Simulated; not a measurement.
# Rb4O4Hg2, a composed functional: a self-consistent calculation at fixed positions

Program: an electronic-structure code (development build), plane waves with its own PAW datasets. The cell is a crystal's, with a point defect. It was generated, and needn't be a real material. It carries a charge of -1 e.

## Input

Lengths are in Å, energies in eV and positions fractional. Keys for the starting density, mixing and convergence are left out.

```yaml
crystal:
  lattice:
    - [-2.016496, 2.085753, 7.2711]
    - [4.194333, 0.031862, 0.036642]
    - [0.063723, 8.21247, 0.054977]
  atoms:
    - { symbol: Rb, position: [0.639687, 0.321261, 0.850214] }
    - { symbol: Rb, position: [0.637942, 0.300528, 0.335826] }
    - { symbol: Rb, position: [0.348966, 0.681558, 0.680263] }
    - { symbol: Rb, position: [0.359656, 0.679163, 0.132143] }
    - { symbol: O, position: [0.995308, 0.055983, 0.016796] }
    - { symbol: Hg, position: [0.989845, 0.964368, 0.526728] }
    - { symbol: O, position: [0.252581, 0.133801, 0.942781] }
    - { symbol: O, position: [0.249592, 0.128181, 0.451989] }
    - { symbol: O, position: [0.718644, 0.866212, 0.556931] }
    - { symbol: Hg, position: [0.730435, 0.8934, 0.036585] }
kpoints:
  mp_grid: { grid: [3, 5, 3], shift: [0.0, 0.5, 0.0] }
magnetization:
  spin_polarized: false
scf:
  occupations: { method: fermi_dirac }
  lower_state_search: "off"
hamiltonian:
  pseudopotentials: { kind: paw }
  xc: { exchange: r2scan, correlation: pbe }
total_charge: -1
basis:
  ecutwfc: 500
```

## Result

- Free energy: -43022.7892 eV per cell, -4302.2789 eV per atom (its zero depends on the PAW datasets)
- Energy extrapolated to zero smearing: -43022.7179 eV per cell
- Valence electrons: 101
- k-points at the start of the run: 23
- Spin: not polarised

Electrons near each atom are the smooth valence density's integral over a sphere (radii in Å: Rb 1.40, O 0.95, Hg 1.40). The spheres may overlap, only waves up to 11 Å⁻¹ are summed, and the values aren't ionic charges.

| Atom | Electrons |
|---|---|
| Rb 1 | 7.63 |
| Rb 2 | 7.54 |
| Rb 3 | 7.52 |
| Rb 4 | 7.61 |
| O 5 | 5.52 |
| Hg 6 | 18.95 |
| O 7 | 5.48 |
| O 8 | 5.68 |
| O 9 | 5.63 |
| Hg 10 | 19.05 |

Long-wave Fourier components of the smooth valence density, as the integral over the cell of the density times exp(-iG·r), in electrons:

| h k l | d, Å | Re | Im |
|---|---|---|---|
| 0 0 1 | 7.875 | 2.74 | 1.57 |
| 1 0 0 | 7.274 | 1.47 | 13.0 |
| 1 0 1 | 6.308 | -10.8 | 12.4 |
| 1 0 -1 | 4.719 | -16.2 | 7.13 |
| 0 1 0 | 4.048 | 33.5 | 7.15 |
| 1 -1 0 | 4.011 | 28.2 | 9.70 |
| 1 0 2 | 3.965 | 23.2 | 5.01 |
| 0 0 2 | 3.938 | 36.6 | -9.48 |
| 0 1 1 | 3.737 | -3.67 | 1.16 |
| 2 0 1 | 3.728 | -19.7 | 0.18 |
| 1 -1 1 | 3.678 | -3.68 | 14.6 |
| 2 0 0 | 3.637 | -14.3 | -3.56 |
| 1 -1 -1 | 3.479 | -6.60 | 11.5 |
| 0 1 -1 | 3.478 | -1.54 | 1.32 |

This state isn't known to be the ground state.
